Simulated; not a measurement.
# CsHgClBr2, HSE06 with spin-orbit coupling: a self-consistent calculation at fixed positions

Program: an electronic-structure code (development build), plane waves with its own PAW datasets. The cell is a crystal's, with a point defect. It was generated, and needn't be a real material.

## Input

Lengths are in Å, energies in eV and positions fractional. Keys for the starting density, mixing and convergence are left out.

```yaml
crystal:
  lattice:
    - [5.73791, 0.088198, 0.059488]
    - [0.088198, 5.906355, -0.100497]
    - [0.059488, -0.100497, 5.765627]
  atoms:
    - { symbol: Cs, position: [0.996902, 0.997406, 0.007288] }
    - { symbol: Hg, position: [0.48992, 0.495102, 0.501333] }
    - { symbol: Cl, position: [0.005287, 0.505045, 0.50779] }
    - { symbol: Br, position: [0.500691, 0.007544, 0.489476] }
    - { symbol: Br, position: [0.511257, 0.50376, 0.992076] }
kpoints:
  mp_grid: { grid: [2, 2, 2], shift: [0, 0, 0] }
magnetization:
  noncollinear: true
  spin_orbit: true
scf:
  occupations: { method: fermi_dirac }
hamiltonian:
  pseudopotentials: { kind: paw_fr }
  xc: hse06
basis:
  ecutwfc: 420
```

## Result

The hybrid ran on the mesh above. Its free energy and density were then corrected to a 3×3×3 mesh, by adding the change that a PBE run showed between the two meshes.

- Free energy: -26159.8497 eV per cell, -5231.9699 eV per atom (its zero depends on the PAW datasets)
- Valence electrons: 50
- k-points at the start of the run: 8
- Spin: spinor wavefunctions, with every site's spin moment under 0.01 μB

Electrons near each atom are the smooth valence density's integral over a sphere (radii in Å: Cs 1.40, Hg 1.40, Cl 1.28, Br 1.40). The spheres may overlap, only waves up to 11 Å⁻¹ are summed, and the values aren't ionic charges.

| Atom | Electrons |
|---|---|
| Cs 1 | 6.67 |
| Hg 2 | 18.29 |
| Cl 3 | 6.14 |
| Br 4 | 6.01 |
| Br 5 | 6.02 |

Long-wave Fourier components of the smooth valence density, as its integral over the cell times exp(-iG·r), in electrons:

| h k l | d, Å | Re | Im |
|---|---|---|---|
| 0 1 0 | 5.902 | -16.8 | -0.38 |
| 0 0 1 | 5.762 | -16.8 | 0.05 |
| 1 0 0 | 5.735 | -16.0 | -0.74 |
| 0 1 -1 | 4.197 | 16.2 | 1.85 |
| 1 1 0 | 4.178 | 15.0 | 1.77 |
| 1 0 1 | 4.109 | 15.0 | 1.48 |
| 0 1 1 | 4.053 | 15.9 | -0.39 |
| 1 -1 0 | 4.051 | 14.8 | 0.12 |
| 1 0 -1 | 4.022 | 14.8 | 1.53 |
| 1 1 -1 | 3.397 | 1.25 | -2.09 |
| 1 -1 1 | 3.377 | 1.15 | -0.30 |
| 1 1 1 | 3.368 | 1.17 | -1.78 |
| 1 -1 -1 | 3.255 | 0.70 | -0.58 |
| 0 2 0 | 2.951 | 24.1 | 0.24 |

This state isn't known to be the ground state.
